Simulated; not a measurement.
# Li4O8W2, PBE: a self-consistent calculation at fixed positions

Program: an electronic-structure code (development build), plane waves with its own PAW datasets. The cell is strained, with displaced atoms. It was generated, and needn't be a real material.

## Input

Lengths are in Å, energies in eV and positions fractional. Keys for the starting density, mixing and convergence are left out.

```yaml
crystal:
  lattice:
    - [4.832924, 2.953953, 0.001635]
    - [4.825843, -2.942354, 0.018676]
    - [0.039662, 0.014353, -4.961731]
  atoms:
    - { symbol: Li, position: [0.641914, 0.955221, 0.757952] }
    - { symbol: Li, position: [0.064949, 0.33834, 0.741694] }
    - { symbol: Li, position: [0.355125, 0.054388, 0.241675] }
    - { symbol: Li, position: [0.947544, 0.649968, 0.255582] }
    - { symbol: O, position: [0.266805, 0.986256, 0.876236] }
    - { symbol: O, position: [0.018051, 0.729994, 0.61397] }
    - { symbol: O, position: [0.744884, 0.006981, 0.121591] }
    - { symbol: O, position: [0.98487, 0.25741, 0.376938] }
    - { symbol: W, position: [0.331464, 0.676266, 0.737334] }
    - { symbol: W, position: [0.671946, 0.326784, 0.250068] }
    - { symbol: O, position: [0.483899, 0.306141, 0.559876] }
    - { symbol: O, position: [0.704285, 0.514357, 0.94629] }
    - { symbol: O, position: [0.506241, 0.706154, 0.447733] }
    - { symbol: O, position: [0.285674, 0.492823, 0.059706] }
kpoints:
  mp_grid: { grid: [4, 4, 4], shift: [0.5, 0.0, 0.0] }
magnetization:
  spin_polarized: false
scf:
  occupations: { method: fermi_dirac }
  lower_state_search: "off"
hamiltonian:
  pseudopotentials: { kind: paw }
  xc: pbe
basis:
  ecutwfc: 420
```

## Result

- Free energy: -26139.0263 eV per cell, -1867.0733 eV per atom (its zero depends on the PAW datasets)
- Energy extrapolated to zero smearing: -26139.0263 eV per cell
- Valence electrons: 88
- k-points at the start of the run: 32
- Spin: not polarised

Electrons near each atom are the smooth valence density's integral over a sphere (radii in Å: Li 1.40, O 0.95, W 1.40). The spheres may overlap, only waves up to 11 Å⁻¹ are summed, and the values aren't ionic charges.

| Atom | Electrons |
|---|---|
| Li 1 | 3.31 |
| Li 2 | 3.39 |
| Li 3 | 3.32 |
| Li 4 | 3.56 |
| O 5 | 5.85 |
| O 6 | 5.82 |
| O 7 | 5.81 |
| O 8 | 5.83 |
| W 9 | 14.04 |
| W 10 | 13.86 |
| O 11 | 5.83 |
| O 12 | 5.78 |
| O 13 | 5.88 |
| O 14 | 5.75 |

Long-wave Fourier components of the smooth valence density, as its integral over the cell times exp(-iG·r), in electrons:

| h k l | d, Å | Re | Im |
|---|---|---|---|
| 1 0 0 | 5.038 | -12.1 | -0.64 |
| 0 1 0 | 5.027 | -12.1 | 0.44 |
| 0 0 1 | 4.962 | -0.94 | -0.16 |
| 1 1 0 | 4.829 | 17.7 | -0.25 |
| 1 0 1 | 3.549 | 16.6 | 0.00 |
| 0 1 -1 | 3.535 | 18.7 | -0.68 |
| 0 1 1 | 3.528 | -14.8 | -0.45 |
| 1 0 -1 | 3.521 | -18.1 | 1.97 |
| 1 1 1 | 3.471 | -0.51 | -0.28 |
| 1 1 -1 | 3.451 | -2.19 | 0.18 |
| 1 -1 0 | 2.948 | -6.78 | 0.55 |
| 2 1 0 | 2.829 | -11.2 | 1.12 |
| 1 2 0 | 2.823 | -11.0 | -0.60 |
| 1 -1 1 | 2.541 | -0.01 | -0.49 |

This state isn't known to be the ground state.
